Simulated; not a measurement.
# Cl6Ga2, a composed functional: a self-consistent calculation at fixed positions

Program: an electronic-structure code (development build), plane waves with its own PAW datasets. The cell matches entry 8103997 of the Crystallography Open Database, at 1.032 times its volume per atom.

## Input

Lengths are in Å, energies in eV and positions fractional. Keys for the starting density, mixing and convergence are left out.

```yaml
crystal:
  lattice:
    - [0.0, 6.928171, 0.0]
    - [6.037767, -3.464085, 0.0]
    - [-1.880895, 3.464085, -5.787029]
  atoms:
    - { symbol: Cl, position: [0.7369, 0.0, 0.0] }
    - { symbol: Cl, position: [0.2631, 0.0, 0.0] }
    - { symbol: Cl, position: [0.30765, 0.1744, 0.5591] }
    - { symbol: Cl, position: [0.69235, 0.8256, 0.4409] }
    - { symbol: Cl, position: [0.17873, 0.55276, 0.1953] }
    - { symbol: Cl, position: [0.82127, 0.44724, 0.8047] }
    - { symbol: Ga, position: [0.34131, 0.91264, 0.23002] }
    - { symbol: Ga, position: [0.65869, 0.08736, 0.76998] }
kpoints:
  mp_grid: { grid: [2, 2, 2], shift: [0, 0, 0] }
magnetization:
  spin_polarized: false
scf:
  occupations: { method: fermi_dirac }
hamiltonian:
  pseudopotentials: { kind: paw }
  xc: { exchange: pbe, correlation: pbe, exx: { coeff: 0.096 } }
basis:
  ecutwfc: 420
```

## Result

The hybrid ran on the mesh above. Its free energy and density were then corrected to a 3×3×3 mesh, by adding the change that a PBE run showed between the two meshes.

- Free energy: -14054.3299 eV per cell, -1756.7912 eV per atom (its zero depends on the PAW datasets)
- Valence electrons: 68
- k-points at the start of the run: 6
- Spin: not polarised

Electrons near each atom are the smooth valence density's integral over a sphere (radii in Å: Cl 1.28, Ga 1.40). The spheres may overlap, only waves up to 11 Å⁻¹ are summed, and the values aren't ionic charges.

| Atom | Electrons |
|---|---|
| Cl 1 | 6.24 |
| Cl 2 | 6.24 |
| Cl 3 | 6.24 |
| Cl 4 | 6.24 |
| Cl 5 | 6.25 |
| Cl 6 | 6.25 |
| Ga 7 | 12.37 |
| Ga 8 | 12.37 |

Long-wave Fourier components of the smooth valence density, as its integral over the cell times exp(-iG·r), in electrons:

| h k l | d, Å | Re | Im |
|---|---|---|---|
| 0 0 1 | 5.787 | 7.36 | 0.00 |
| 0 1 0 | 5.742 | 25.0 | 0.00 |
| 1 0 0 | 5.659 | -12.3 | 0.00 |
| 1 -1 1 | 5.659 | -12.3 | 0.00 |
| 1 -1 0 | 4.967 | -21.0 | 0.00 |
| 1 0 1 | 4.967 | -21.0 | 0.00 |
| 0 1 -1 | 4.904 | -13.1 | 0.00 |
| 0 1 1 | 3.562 | 19.5 | 0.00 |
| 1 0 -1 | 3.500 | 22.4 | 0.00 |
| 1 -1 2 | 3.500 | 22.4 | 0.00 |
| 1 1 0 | 3.480 | -10.4 | 0.00 |
| 1 -2 1 | 3.480 | -10.4 | 0.00 |
| 2 -1 1 | 3.464 | 27.6 | 0.00 |
| 1 -1 -1 | 3.021 | -7.65 | 0.00 |

This state isn't known to be the ground state.
